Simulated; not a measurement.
# Ge2Cl5BrRb2, r2SCAN: a self-consistent calculation at fixed positions

Program: an electronic-structure code (development build), plane waves with its own PAW datasets. The cell is a crystal's, with a point defect. It was generated, and needn't be a real material.

## Input

Lengths are in Å, energies in eV and positions fractional. Keys for the starting density, mixing and convergence are left out.

```yaml
crystal:
  lattice:
    - [7.972803, 0.12014, -0.136319]
    - [0.104393, 6.705543, -0.113268]
    - [-1.723627, -0.115367, 5.407017]
  atoms:
    - { symbol: Ge, position: [0.131911, 0.246564, 0.064169] }
    - { symbol: Ge, position: [0.889491, 0.729969, 0.912069] }
    - { symbol: Cl, position: [0.119618, 0.229418, 0.655776] }
    - { symbol: Cl, position: [0.870023, 0.733561, 0.322136] }
    - { symbol: Cl, position: [0.310846, 0.995741, 0.186164] }
    - { symbol: Cl, position: [0.670287, 0.496702, 0.810472] }
    - { symbol: Br, position: [0.673164, 0.972634, 0.818228] }
    - { symbol: Cl, position: [0.321999, 0.493695, 0.193363] }
    - { symbol: Rb, position: [0.707254, 0.283186, 0.316775] }
    - { symbol: Rb, position: [0.297369, 0.74004, 0.686663] }
kpoints:
  mp_grid: { grid: [3, 3, 4], shift: [0.0, 0.5, 0.5] }
magnetization:
  spin_polarized: false
scf:
  occupations: { method: fermi_dirac, width: 0.1234 }
  lower_state_search: "off"
hamiltonian:
  pseudopotentials: { kind: paw }
  xc: r2scan
total_charge: 1
basis:
  ecutwfc: 500
```

## Result

- Free energy: -23388.8925 eV per cell, -2338.8892 eV per atom (its zero depends on the PAW datasets)
- Energy extrapolated to zero smearing: -23388.7785 eV per cell
- Valence electrons: 87
- k-points at the start of the run: 18
- Spin: not polarised

Electrons near each atom are the smooth valence density's integral over a sphere (radii in Å: Ge 1.40, Cl 1.28, Br 1.40, Rb 1.40). The spheres may overlap, only waves up to 11 Å⁻¹ are summed, and the values aren't ionic charges.

| Atom | Electrons |
|---|---|
| Ge 1 | 12.94 |
| Ge 2 | 12.80 |
| Cl 3 | 6.19 |
| Cl 4 | 6.18 |
| Cl 5 | 6.25 |
| Cl 6 | 6.23 |
| Br 7 | 6.14 |
| Cl 8 | 6.23 |
| Rb 9 | 7.46 |
| Rb 10 | 7.46 |

Long-wave Fourier components of the smooth valence density, as its integral over the cell times exp(-iG·r), in electrons:

| h k l | d, Å | Re | Im |
|---|---|---|---|
| 1 0 0 | 7.554 | 12.2 | -1.37 |
| 0 1 0 | 6.700 | -3.52 | 0.92 |
| 0 0 1 | 5.375 | 18.7 | 0.87 |
| 1 0 -1 | 5.240 | 16.1 | -2.28 |
| 1 1 0 | 5.060 | -11.9 | -3.15 |
| 1 -1 0 | 4.967 | 12.5 | -3.76 |
| 0 1 -1 | 4.262 | 12.6 | -0.33 |
| 1 1 -1 | 4.221 | -17.1 | 0.79 |
| 0 1 1 | 4.127 | -13.0 | 0.47 |
| 1 -1 -1 | 4.040 | 15.7 | -1.45 |
| 1 0 1 | 3.838 | 2.31 | -0.41 |
| 2 0 0 | 3.777 | -18.8 | -0.34 |
| 2 0 -1 | 3.695 | -5.26 | -3.92 |
| 1 -1 1 | 3.351 | 11.3 | -0.84 |

This state isn't known to be the ground state.
